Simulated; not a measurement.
# Sn4Pd4La4, PBE: a self-consistent calculation at fixed positions

Program: an electronic-structure code (development build), plane waves with its own PAW datasets. The cell is disordered. It was generated, and needn't be a real material.

## Input

Lengths are in Å, energies in eV and positions fractional. Keys for the starting density, mixing and convergence are left out.

```yaml
crystal:
  lattice:
    - [5.819254, -0.610448, -0.849642]
    - [-0.667399, 7.079234, -0.672367]
    - [1.11955, -0.12062, 7.477139]
  atoms:
    - { symbol: Sn, position: [0.055427, 0.194853, 0.386784] }
    - { symbol: Sn, position: [0.297858, 0.857599, 0.208769] }
    - { symbol: Sn, position: [0.703653, 0.687123, 0.650433] }
    - { symbol: Sn, position: [0.285977, 0.79518, 0.54688] }
    - { symbol: Pd, position: [0.639029, 0.021949, 0.42431] }
    - { symbol: Pd, position: [0.546674, 0.980217, 0.82689] }
    - { symbol: Pd, position: [0.758715, 0.416995, 0.849899] }
    - { symbol: Pd, position: [0.47303, 0.326912, 0.567164] }
    - { symbol: La, position: [0.8159, 0.66444, 0.255977] }
    - { symbol: La, position: [0.060259, 0.097528, 0.767983] }
    - { symbol: La, position: [0.270744, 0.582877, 0.870341] }
    - { symbol: La, position: [0.431271, 0.263201, 0.129666] }
kpoints:
  mp_grid: { grid: [3, 3, 3], shift: [0.5, 0.5, 0.5] }
magnetization:
  spin_polarized: false
scf:
  occupations: { method: fermi_dirac }
  lower_state_search: "off"
hamiltonian:
  pseudopotentials: { kind: paw }
  xc: pbe
basis:
  ecutwfc: 420
```

## Result

- Free energy: -76991.3086 eV per cell, -6415.9424 eV per atom (its zero depends on the PAW datasets)
- Energy extrapolated to zero smearing: -76991.1487 eV per cell
- Valence electrons: 172
- k-points at the start of the run: 14
- Spin: not polarised

Electrons near each atom are the smooth valence density's integral over a sphere (radii in Å: Sn 1.40, Pd 1.40, La 1.40). The spheres may overlap, only waves up to 11 Å⁻¹ are summed, and the values aren't ionic charges.

| Atom | Electrons |
|---|---|
| Sn 1 | 12.36 |
| Sn 2 | 12.56 |
| Sn 3 | 12.47 |
| Sn 4 | 12.50 |
| Pd 5 | 17.44 |
| Pd 6 | 17.34 |
| Pd 7 | 17.30 |
| Pd 8 | 17.29 |
| La 9 | 8.27 |
| La 10 | 8.30 |
| La 11 | 8.36 |
| La 12 | 8.36 |

Long-wave Fourier components of the smooth valence density, as its integral over the cell times exp(-iG·r), in electrons:

| h k l | d, Å | Re | Im |
|---|---|---|---|
| 0 0 1 | 7.503 | -25.2 | 20.9 |
| 0 1 0 | 6.971 | 15.8 | -3.62 |
| 1 0 0 | 5.814 | -36.4 | 7.48 |
| 0 1 -1 | 5.455 | -15.4 | 15.0 |
| 1 -1 0 | 4.926 | -15.5 | -9.53 |
| 0 1 1 | 4.818 | -11.4 | -12.1 |
| 1 0 -1 | 4.635 | 22.8 | 12.9 |
| 1 0 1 | 4.558 | -8.78 | -13.0 |
| 1 -1 1 | 4.263 | -10.6 | -8.46 |
| 1 1 0 | 4.113 | -5.15 | -10.1 |
| 1 -1 -1 | 3.987 | -13.7 | -6.85 |
| 0 0 2 | 3.752 | -8.54 | 16.7 |
| 1 1 -1 | 3.744 | -5.35 | -10.3 |
| 0 1 -2 | 3.489 | -18.5 | -25.5 |

This state isn't known to be the ground state.
